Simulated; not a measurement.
# K2Br4Au2Li4Sb2, a composed functional: a self-consistent calculation at fixed positions

Program: an electronic-structure code (development build), plane waves with its own PAW datasets. The cell is a stack of two films. It was generated, and needn't be a real material.

## Input

Lengths are in Å, energies in eV and positions fractional. Keys for the starting density, mixing and convergence are left out.

```yaml
crystal:
  lattice:
    - [4.851374, 0.008397, -0.000582]
    - [2.418415, -4.205159, -0.002939]
    - [-0.001987, 0.010449, 16.608669]
  atoms:
    - { symbol: K, position: [0.458869, 0.198301, 0.150122] }
    - { symbol: K, position: [0.789559, 0.546944, 0.456081] }
    - { symbol: Br, position: [0.796679, 0.54588, 0.22679] }
    - { symbol: Br, position: [0.120801, 0.868517, 0.530533] }
    - { symbol: Br, position: [0.140627, 0.875222, 0.072067] }
    - { symbol: Br, position: [0.455839, 0.19634, 0.381039] }
    - { symbol: Au, position: [0.949782, 0.783519, 0.739213] }
    - { symbol: Au, position: [0.297207, 0.095156, 0.91435] }
    - { symbol: Li, position: [0.623065, 0.447613, 0.691653] }
    - { symbol: Li, position: [0.961487, 0.780488, 0.875693] }
    - { symbol: Sb, position: [0.308022, 0.102319, 0.779467] }
    - { symbol: Sb, position: [0.61195, 0.444446, 0.961494] }
    - { symbol: Li, position: [0.270611, 0.129095, 0.646484] }
    - { symbol: Li, position: [0.617238, 0.448031, 0.824946] }
kpoints:
  mp_grid: { grid: [4, 4, 1], shift: [0.0, 0.0, 0.0] }
magnetization:
  spin_polarized: false
scf:
  occupations: { method: fermi_dirac }
  lower_state_search: "off"
hamiltonian:
  pseudopotentials: { kind: paw }
  xc: { exchange: r2scan, correlation: pbe }
basis:
  ecutwfc: 500
```

## Result

- Free energy: -54403.4359 eV per cell, -3885.9597 eV per atom (its zero depends on the PAW datasets)
- Energy extrapolated to zero smearing: -54403.3114 eV per cell
- Valence electrons: 126
- k-points at the start of the run: 10
- Spin: not polarised

Electrons near each atom are the smooth valence density's integral over a sphere (radii in Å: K 1.40, Br 1.40, Au 1.40, Li 1.40, Sb 1.40). The spheres may overlap, only waves up to 11 Å⁻¹ are summed, and the values aren't ionic charges.

| Atom | Electrons |
|---|---|
| K 1 | 7.89 |
| K 2 | 7.90 |
| Br 3 | 6.07 |
| Br 4 | 6.10 |
| Br 5 | 6.08 |
| Br 6 | 6.09 |
| Au 7 | 17.90 |
| Au 8 | 18.12 |
| Li 9 | 2.54 |
| Li 10 | 2.97 |
| Sb 11 | 13.57 |
| Sb 12 | 13.11 |
| Li 13 | 2.90 |
| Li 14 | 3.06 |

Long-wave Fourier components of the smooth valence density, as its integral over the cell times exp(-iG·r), in electrons:

| h k l | d, Å | Re | Im |
|---|---|---|---|
| 0 0 1 | 16.609 | 24.4 | 33.1 |
| 0 0 2 | 8.304 | -5.69 | 19.0 |
| 0 0 3 | 5.536 | -8.70 | -10.2 |
| 1 0 0 | 4.210 | -5.57 | -10.3 |
| 0 1 0 | 4.209 | 10.8 | -5.84 |
| 1 1 0 | 4.197 | -12.9 | -5.56 |
| 0 0 4 | 4.152 | 15.3 | 24.2 |
| 0 1 -1 | 4.082 | 12.7 | -28.5 |
| 1 0 1 | 4.081 | -1.80 | -0.92 |
| 1 0 -1 | 4.080 | -26.9 | -20.4 |
| 0 1 1 | 4.079 | -1.01 | 2.72 |
| 1 1 -1 | 4.070 | 2.66 | -1.84 |
| 1 1 1 | 4.068 | 1.35 | -11.9 |
| 0 1 -2 | 3.756 | -19.7 | -8.00 |

This state isn't known to be the ground state.
